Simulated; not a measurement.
# ZrSiTe3Ag2Cs2, r2SCAN: a self-consistent calculation at fixed positions

Program: an electronic-structure code (development build), plane waves with its own PAW datasets. The cell is a crystal's, with a point defect. It was generated, and needn't be a real material.

## Input

Lengths are in Å, energies in eV and positions fractional. Keys for the starting density, mixing and convergence are left out.

```yaml
crystal:
  lattice:
    - [6.22906, -0.055568, -0.028631]
    - [3.179268, -7.307373, -0.01555]
    - [0.028675, -0.001062, -6.315074]
  atoms:
    - { symbol: Zr, position: [0.98469, 0.984759, 0.005168] }
    - { symbol: Si, position: [0.110106, 0.200582, 0.218665] }
    - { symbol: Te, position: [0.87715, 0.781791, 0.266283] }
    - { symbol: Te, position: [0.36261, 0.762528, 0.785427] }
    - { symbol: Te, position: [0.621579, 0.215765, 0.72243] }
    - { symbol: Ag, position: [0.002385, 0.961575, 0.532813] }
    - { symbol: Ag, position: [0.476434, 0.006031, 0.003132] }
    - { symbol: Cs, position: [0.546872, 0.493501, 0.256985] }
    - { symbol: Cs, position: [0.981823, 0.504743, 0.709546] }
kpoints:
  mp_grid: { grid: [3, 3, 3], shift: [0.0, 0.5, 0.5] }
magnetization:
  spin_polarized: false
scf:
  occupations: { method: fermi_dirac }
  lower_state_search: "off"
hamiltonian:
  pseudopotentials: { kind: paw }
  xc: r2scan
basis:
  ecutwfc: 500
```

## Result

- Free energy: -52401.6207 eV per cell, -5822.4023 eV per atom (its zero depends on the PAW datasets)
- Energy extrapolated to zero smearing: -52401.5136 eV per cell
- Valence electrons: 120
- k-points at the start of the run: 14
- Spin: not polarised

Electrons near each atom are the smooth valence density's integral over a sphere (radii in Å: Zr 1.40, Si 1.40, Te 1.40, Ag 1.40, Cs 1.40). The spheres may overlap, only waves up to 11 Å⁻¹ are summed, and the values aren't ionic charges.

| Atom | Electrons |
|---|---|
| Zr 1 | 10.21 |
| Si 2 | 3.11 |
| Te 3 | 14.36 |
| Te 4 | 14.31 |
| Te 5 | 14.20 |
| Ag 6 | 18.22 |
| Ag 7 | 18.13 |
| Cs 8 | 6.72 |
| Cs 9 | 6.71 |

Long-wave Fourier components of the smooth valence density, as its integral over the cell times exp(-iG·r), in electrons:

| h k l | d, Å | Re | Im |
|---|---|---|---|
| 0 1 0 | 7.279 | 38.7 | 15.7 |
| 0 0 1 | 6.315 | 8.13 | 13.1 |
| 1 1 0 | 5.763 | 17.1 | 12.3 |
| 1 0 0 | 5.690 | 3.19 | 7.41 |
| 0 1 1 | 4.770 | 19.5 | 2.81 |
| 0 1 -1 | 4.769 | 1.96 | -3.46 |
| 1 1 1 | 4.275 | -14.6 | 6.81 |
| 1 0 1 | 4.244 | -15.1 | -19.8 |
| 1 1 -1 | 4.239 | -24.1 | -23.6 |
| 1 0 -1 | 4.210 | -32.3 | 7.59 |
| 1 2 0 | 3.861 | 12.7 | 8.49 |
| 1 -1 0 | 3.795 | -0.65 | -13.5 |
| 0 2 0 | 3.639 | 9.78 | 7.41 |
| 1 2 1 | 3.303 | -26.4 | 34.4 |

This state isn't known to be the ground state.
